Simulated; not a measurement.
# Na4HgP2, r2SCAN: a self-consistent calculation at fixed positions

Program: an electronic-structure code (development build), plane waves with its own PAW datasets. The cell is strained, with displaced atoms. It was generated, and needn't be a real material.

## Input

Lengths are in Å, energies in eV and positions fractional. Keys for the starting density, mixing and convergence are left out.

```yaml
crystal:
  lattice:
    - [4.979104, 0.027746, -0.058005]
    - [-2.465523, 4.350933, -0.014579]
    - [-0.114265, -2.995103, 8.565896]
  atoms:
    - { symbol: Na, position: [0.219309, 0.420838, 0.595704] }
    - { symbol: Na, position: [0.717825, 0.52286, 0.384739] }
    - { symbol: Hg, position: [0.962094, 0.024832, 0.028604] }
    - { symbol: P, position: [0.076659, 0.190783, 0.301497] }
    - { symbol: P, position: [0.952492, 0.802176, 0.710202] }
    - { symbol: Na, position: [0.430182, 0.761555, 0.239612] }
    - { symbol: Na, position: [0.612308, 0.178157, 0.789553] }
kpoints:
  mp_grid: { grid: [4, 5, 2], shift: [0.5, 0.0, 0.5] }
magnetization:
  spin_polarized: false
scf:
  occupations: { method: cold, width: 0.0878 }
  lower_state_search: "off"
hamiltonian:
  pseudopotentials: { kind: paw }
  xc: r2scan
basis:
  ecutwfc: 500
```

## Result

- Free energy: -21302.8584 eV per cell, -3043.2655 eV per atom (its zero depends on the PAW datasets)
- Energy extrapolated to zero smearing: -21302.8584 eV per cell
- Valence electrons: 66
- k-points at the start of the run: 20
- Spin: not polarised

Electrons near each atom are the smooth valence density's integral over a sphere (radii in Å: Na 1.40, Hg 1.40, P 1.39). The spheres may overlap, only waves up to 11 Å⁻¹ are summed, and the values aren't ionic charges.

| Atom | Electrons |
|---|---|
| Na 1 | 8.35 |
| Na 2 | 8.32 |
| Hg 3 | 18.64 |
| P 4 | 4.59 |
| P 5 | 4.28 |
| Na 6 | 8.30 |
| Na 7 | 8.26 |

Long-wave Fourier components of the smooth valence density, as its integral over the cell times exp(-iG·r), in electrons:

| h k l | d, Å | Re | Im |
|---|---|---|---|
| 0 0 1 | 8.534 | 5.06 | -4.21 |
| 0 1 -1 | 4.316 | 16.0 | -2.15 |
| 0 0 2 | 4.267 | -1.43 | -2.00 |
| 1 0 0 | 4.262 | 8.59 | 4.78 |
| 1 -1 0 | 4.252 | 12.9 | 9.13 |
| 1 0 -1 | 4.152 | 11.7 | 4.74 |
| 0 1 0 | 4.106 | 7.17 | -4.12 |
| 1 -1 1 | 4.067 | 13.1 | -1.50 |
| 0 1 -2 | 3.639 | 3.75 | -0.21 |
| 1 -1 -1 | 3.589 | 1.25 | 10.4 |
| 1 0 1 | 3.546 | 10.3 | 5.48 |
| 1 0 -2 | 3.363 | 33.5 | 9.44 |
| 0 1 1 | 3.289 | 34.5 | 0.05 |
| 1 -1 2 | 3.278 | 33.8 | -2.88 |

This state isn't known to be the ground state.
